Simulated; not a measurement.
# GeF6Rb2, r2SCAN: a self-consistent calculation at fixed positions

Program: an electronic-structure code (development build), plane waves with its own PAW datasets. The cell is a known structure type with other elements put in, at an estimated volume, with no exact symmetry. It was generated, and needn't be a real material.

## Input

Lengths are in Å, energies in eV and positions fractional. Keys for the starting density, mixing and convergence are left out.

```yaml
crystal:
  lattice:
    - [3.03758689, 5.23378319, -0.02597397]
    - [-2.8005312, 5.09691945, -0.05563507]
    - [0.02335088, -0.03709268, 4.79868613]
  atoms:
    - { symbol: Ge, position: [0.977978, 0.014631, 0.997042] }
    - { symbol: F, position: [0.314154, 0.833623, 0.219822] }
    - { symbol: F, position: [0.869709, 0.275785, 0.175736] }
    - { symbol: F, position: [0.852657, 0.844047, 0.244978] }
    - { symbol: F, position: [0.158307, 0.126285, 0.802947] }
    - { symbol: F, position: [0.212329, 0.660507, 0.758403] }
    - { symbol: F, position: [0.691253, 0.1723, 0.764654] }
    - { symbol: Rb, position: [0.284932, 0.35542, 0.272178] }
    - { symbol: Rb, position: [0.66209, 0.673886, 0.69928] }
kpoints:
  mp_grid: { grid: [4, 4, 4], shift: [0.0, 0.5, 0.0] }
magnetization:
  spin_polarized: false
scf:
  occupations: { method: fermi_dirac, width: 0.1115 }
  lower_state_search: "off"
hamiltonian:
  pseudopotentials: { kind: paw }
  xc: r2scan
basis:
  ecutwfc: 500
```

## Result

- Free energy: -15724.7205 eV per cell, -1747.1912 eV per atom (its zero depends on the PAW datasets)
- Energy extrapolated to zero smearing: -15724.7205 eV per cell
- Valence electrons: 74
- k-points at the start of the run: 32
- Spin: not polarised

Electrons near each atom are the smooth valence density's integral over a sphere (radii in Å: Ge 1.40, F 0.96, Rb 1.40). The spheres may overlap, only waves up to 11 Å⁻¹ are summed, and the values aren't ionic charges.

| Atom | Electrons |
|---|---|
| Ge 1 | 15.11 |
| F 2 | 6.71 |
| F 3 | 6.96 |
| F 4 | 6.70 |
| F 5 | 6.78 |
| F 6 | 6.68 |
| F 7 | 6.73 |
| Rb 8 | 7.48 |
| Rb 9 | 7.47 |

Long-wave Fourier components of the smooth valence density, as its integral over the cell times exp(-iG·r), in electrons:

| h k l | d, Å | Re | Im |
|---|---|---|---|
| 1 0 0 | 5.183 | 15.2 | -1.17 |
| 1 1 0 | 5.161 | 17.3 | -1.02 |
| 0 1 0 | 4.980 | 14.5 | -0.55 |
| 0 0 1 | 4.798 | 15.9 | 0.40 |
| 1 1 -1 | 3.542 | 12.3 | -5.75 |
| 1 0 1 | 3.523 | 12.6 | -3.37 |
| 1 0 -1 | 3.518 | 14.1 | 4.12 |
| 1 1 1 | 3.486 | 15.0 | 0.07 |
| 0 1 -1 | 3.484 | 11.9 | -4.03 |
| 0 1 1 | 3.427 | 13.6 | -5.67 |
| 2 1 0 | 3.026 | 6.46 | 0.63 |
| 1 -1 0 | 2.917 | 6.93 | 7.54 |
| 1 2 0 | 2.905 | 7.98 | -4.12 |
| 2 0 0 | 2.591 | -11.8 | 4.02 |

This state isn't known to be the ground state.
